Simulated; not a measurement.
# Rb4Pd2Br8, r2SCAN: a self-consistent calculation at fixed positions

Program: an electronic-structure code (development build), plane waves with its own PAW datasets. The cell is a known structure type with other elements put in, then strained and with its atoms displaced. It was generated, and needn't be a real material.

## Input

Lengths are in Å, energies in eV and positions fractional. Keys for the starting density, mixing and convergence are left out.

```yaml
crystal:
  lattice:
    - [-0.323911, 7.12006, 0.194952]
    - [8.224675, -3.923479, -0.289944]
    - [0.171956, -0.195436, -7.291986]
  atoms:
    - { symbol: Rb, position: [0.317534, 0.714937, 0.016207] }
    - { symbol: Rb, position: [0.129, 0.275821, 0.493896] }
    - { symbol: Rb, position: [0.598221, 0.257859, 0.961769] }
    - { symbol: Rb, position: [0.874224, 0.730212, 0.478616] }
    - { symbol: Pd, position: [0.990912, 0.005152, 0.02915] }
    - { symbol: Pd, position: [0.509543, 0.007197, 0.515877] }
    - { symbol: Br, position: [0.190715, 0.99502, 0.759538] }
    - { symbol: Br, position: [0.239992, 0.975524, 0.249327] }
    - { symbol: Br, position: [0.783217, 0.990429, 0.22318] }
    - { symbol: Br, position: [0.712557, 0.988742, 0.704988] }
    - { symbol: Br, position: [0.135933, 0.285891, 0.971404] }
    - { symbol: Br, position: [0.370274, 0.720105, 0.500857] }
    - { symbol: Br, position: [0.832251, 0.678827, 0.016592] }
    - { symbol: Br, position: [0.647903, 0.32366, 0.483417] }
kpoints:
  mp_grid: { grid: [3, 3, 3], shift: [0.5, 0.5, 0.5] }
magnetization:
  spin_polarized: false
scf:
  occupations: { method: cold, width: 0.2903 }
  lower_state_search: "off"
hamiltonian:
  pseudopotentials: { kind: paw }
  xc: r2scan
basis:
  ecutwfc: 500
```

## Result

- Free energy: -49439.8738 eV per cell, -3531.4196 eV per atom (its zero depends on the PAW datasets)
- Energy extrapolated to zero smearing: -49439.8738 eV per cell
- Valence electrons: 128
- k-points at the start of the run: 14
- Spin: not polarised

Electrons near each atom are the smooth valence density's integral over a sphere (radii in Å: Rb 1.40, Pd 1.40, Br 1.40). The spheres may overlap, only waves up to 11 Å⁻¹ are summed, and the values aren't ionic charges.

| Atom | Electrons |
|---|---|
| Rb 1 | 7.46 |
| Rb 2 | 7.47 |
| Rb 3 | 7.47 |
| Rb 4 | 7.50 |
| Pd 5 | 17.89 |
| Pd 6 | 17.84 |
| Br 7 | 6.22 |
| Br 8 | 6.32 |
| Br 9 | 6.65 |
| Br 10 | 6.83 |
| Br 11 | 6.27 |
| Br 12 | 6.24 |
| Br 13 | 6.13 |
| Br 14 | 6.13 |

Long-wave Fourier components of the smooth valence density, as its integral over the cell times exp(-iG·r), in electrons:

| h k l | d, Å | Re | Im |
|---|---|---|---|
| 0 1 0 | 8.032 | 46.1 | 0.64 |
| 0 0 1 | 7.279 | -0.78 | -1.93 |
| 1 -1 0 | 6.710 | 1.87 | -0.69 |
| 1 0 0 | 6.285 | 2.73 | 0.69 |
| 0 1 1 | 5.515 | 4.04 | -1.46 |
| 0 1 -1 | 5.280 | -4.82 | 0.23 |
| 1 -1 -1 | 5.106 | 26.0 | 3.73 |
| 1 0 -1 | 4.824 | 25.4 | 3.23 |
| 1 -1 1 | 4.778 | 24.3 | -5.62 |
| 1 0 1 | 4.692 | 25.9 | -8.53 |
| 1 -2 0 | 4.468 | 0.51 | 5.16 |
| 1 1 0 | 4.102 | 1.70 | 2.15 |
| 0 2 0 | 4.016 | 9.84 | -0.58 |
| 1 -2 -1 | 3.930 | 29.0 | 4.04 |

This state isn't known to be the ground state.
